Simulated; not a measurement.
# FeO3Ba, r2SCAN: a self-consistent calculation at fixed positions

Program: an electronic-structure code (development build), plane waves with its own PAW datasets. The cell is strained, with displaced atoms. It was generated, and needn't be a real material.

## Input

Lengths are in Å, energies in eV and positions fractional. Keys for the starting density, mixing and convergence are left out.

```yaml
crystal:
  lattice:
    - [4.119856, 0.038814, 0.100226]
    - [0.038814, 4.086727, 0.036447]
    - [0.100226, 0.036447, 4.060351]
  atoms:
    - { symbol: Fe, position: [0.522654, 0.54443, 0.52536] }
    - { symbol: O, position: [0.485822, 0.460076, 0.021311] }
    - { symbol: O, position: [0.025513, 0.497277, 0.500122] }
    - { symbol: O, position: [0.499054, 0.971329, 0.522074] }
    - { symbol: Ba, position: [0.986567, 0.984701, 0.994039] }
kpoints:
  mp_grid: { grid: [5, 5, 5], shift: [0.5, 0.0, 0.5] }
magnetization:
  spin_polarized: false
scf:
  occupations: { method: gaussian, width: 0.2893 }
  lower_state_search: "off"
hamiltonian:
  pseudopotentials: { kind: paw }
  xc: r2scan
basis:
  ecutwfc: 500
```

## Result

- Free energy: -12156.8129 eV per cell, -2431.3626 eV per atom (its zero depends on the PAW datasets)
- Energy extrapolated to zero smearing: -12156.6523 eV per cell
- Valence electrons: 44
- k-points at the start of the run: 63
- Spin: not polarised

Electrons near each atom are the smooth valence density's integral over a sphere (radii in Å: Fe 1.40, O 0.95, Ba 1.40). The spheres may overlap, only waves up to 11 Å⁻¹ are summed, and the values aren't ionic charges.

| Atom | Electrons |
|---|---|
| Fe 1 | 16.11 |
| O 2 | 5.57 |
| O 3 | 5.58 |
| O 4 | 5.65 |
| Ba 5 | 7.38 |

Long-wave Fourier components of the smooth valence density, as its integral over the cell times exp(-iG·r), in electrons:

| h k l | d, Å | Re | Im |
|---|---|---|---|
| 1 0 0 | 4.116 | -12.6 | 0.96 |
| 0 1 0 | 4.086 | -12.2 | 3.65 |
| 0 0 1 | 4.056 | -12.5 | 2.27 |
| 1 0 1 | 2.962 | 9.48 | -2.60 |
| 1 1 0 | 2.926 | 8.74 | -2.71 |
| 0 1 1 | 2.904 | 8.78 | -4.94 |
| 1 -1 0 | 2.873 | 9.72 | 2.33 |
| 0 1 -1 | 2.854 | 10.1 | -4.09 |
| 1 0 -1 | 2.821 | 9.63 | 0.68 |
| 1 1 1 | 2.428 | 5.06 | 6.36 |
| 1 -1 1 | 2.369 | 2.92 | -2.64 |
| 1 1 -1 | 2.322 | 2.80 | 5.08 |
| 1 -1 -1 | 2.321 | 3.47 | -3.79 |
| 2 0 0 | 2.058 | 18.4 | -2.64 |

This state isn't known to be the ground state.
